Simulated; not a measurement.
# Hg6S4Cl4, r2SCAN: a self-consistent calculation at fixed positions

Program: an electronic-structure code (development build), plane waves with its own PAW datasets. The cell is strained, with displaced atoms. It was generated, and needn't be a real material. It carries a charge of -1 e.

## Input

Lengths are in Å, energies in eV and positions fractional. Keys for the starting density, mixing and convergence are left out.

```yaml
crystal:
  lattice:
    - [-4.577684, 4.503584, 4.488872]
    - [4.560646, -4.48571, 4.45396]
    - [4.60672, 4.514746, -4.470998]
  atoms:
    - { symbol: Hg, position: [0.234599, 0.546695, 0.283143] }
    - { symbol: Hg, position: [0.748948, 0.939115, 0.202407] }
    - { symbol: Hg, position: [0.286845, 0.217042, 0.540232] }
    - { symbol: Hg, position: [0.247055, 0.784772, 0.958701] }
    - { symbol: Hg, position: [0.553552, 0.30142, 0.29509] }
    - { symbol: Hg, position: [0.946749, 0.224021, 0.781767] }
    - { symbol: S, position: [0.522466, 0.562168, 0.543761] }
    - { symbol: S, position: [0.472956, 0.961399, 0.930355] }
    - { symbol: S, position: [0.960279, 0.517322, 0.009564] }
    - { symbol: S, position: [0.069423, 0.992097, 0.493696] }
    - { symbol: Cl, position: [0.085483, 0.030824, 0.038372] }
    - { symbol: Cl, position: [0.490143, 0.001479, 0.479734] }
    - { symbol: Cl, position: [0.48078, 0.48737, 0.976215] }
    - { symbol: Cl, position: [0.997069, 0.500484, 0.505843] }
kpoints:
  mp_grid: { grid: [3, 3, 3], shift: [0.5, 0.0, 0.5] }
magnetization:
  spin_polarized: false
scf:
  occupations: { method: fermi_dirac }
  lower_state_search: "off"
hamiltonian:
  pseudopotentials: { kind: paw }
  xc: r2scan
total_charge: -1
basis:
  ecutwfc: 500
```

## Result

- Free energy: -90915.9053 eV per cell, -6493.9932 eV per atom (its zero depends on the PAW datasets)
- Energy extrapolated to zero smearing: -90915.8291 eV per cell
- Valence electrons: 173
- k-points at the start of the run: 14
- Spin: not polarised

Electrons near each atom are the smooth valence density's integral over a sphere (radii in Å: Hg 1.40, S 1.32, Cl 1.28). The spheres may overlap, only waves up to 11 Å⁻¹ are summed, and the values aren't ionic charges.

| Atom | Electrons |
|---|---|
| Hg 1 | 18.65 |
| Hg 2 | 18.49 |
| Hg 3 | 19.30 |
| Hg 4 | 18.99 |
| Hg 5 | 18.49 |
| Hg 6 | 18.55 |
| S 7 | 5.29 |
| S 8 | 5.86 |
| S 9 | 5.36 |
| S 10 | 6.65 |
| Cl 11 | 6.23 |
| Cl 12 | 6.23 |
| Cl 13 | 6.20 |
| Cl 14 | 6.20 |

Long-wave Fourier components of the smooth valence density, as the integral over the cell of the density times exp(-iG·r), in electrons:

| h k l | d, Å | Re | Im |
|---|---|---|---|
| 0 0 1 | 6.449 | -0.39 | -23.1 |
| 1 0 -1 | 6.413 | 3.46 | -18.6 |
| 1 -1 0 | 6.408 | -5.35 | 16.1 |
| 0 1 0 | 6.389 | 4.35 | -20.4 |
| 1 0 0 | 6.363 | -3.37 | -28.2 |
| 0 1 -1 | 6.337 | -1.61 | 24.9 |
| 1 -1 -1 | 4.584 | -20.6 | 13.6 |
| 1 -1 1 | 4.509 | -21.9 | 7.57 |
| 1 1 -1 | 4.471 | -24.8 | -9.64 |
| 1 0 -2 | 3.727 | -14.3 | -30.1 |
| 0 1 1 | 3.722 | 16.9 | 34.7 |
| 2 -1 -1 | 3.716 | -14.8 | 36.1 |
| 1 -2 0 | 3.701 | 20.6 | 26.0 |
| 1 0 1 | 3.697 | 15.6 | 26.1 |

This state isn't known to be the ground state.
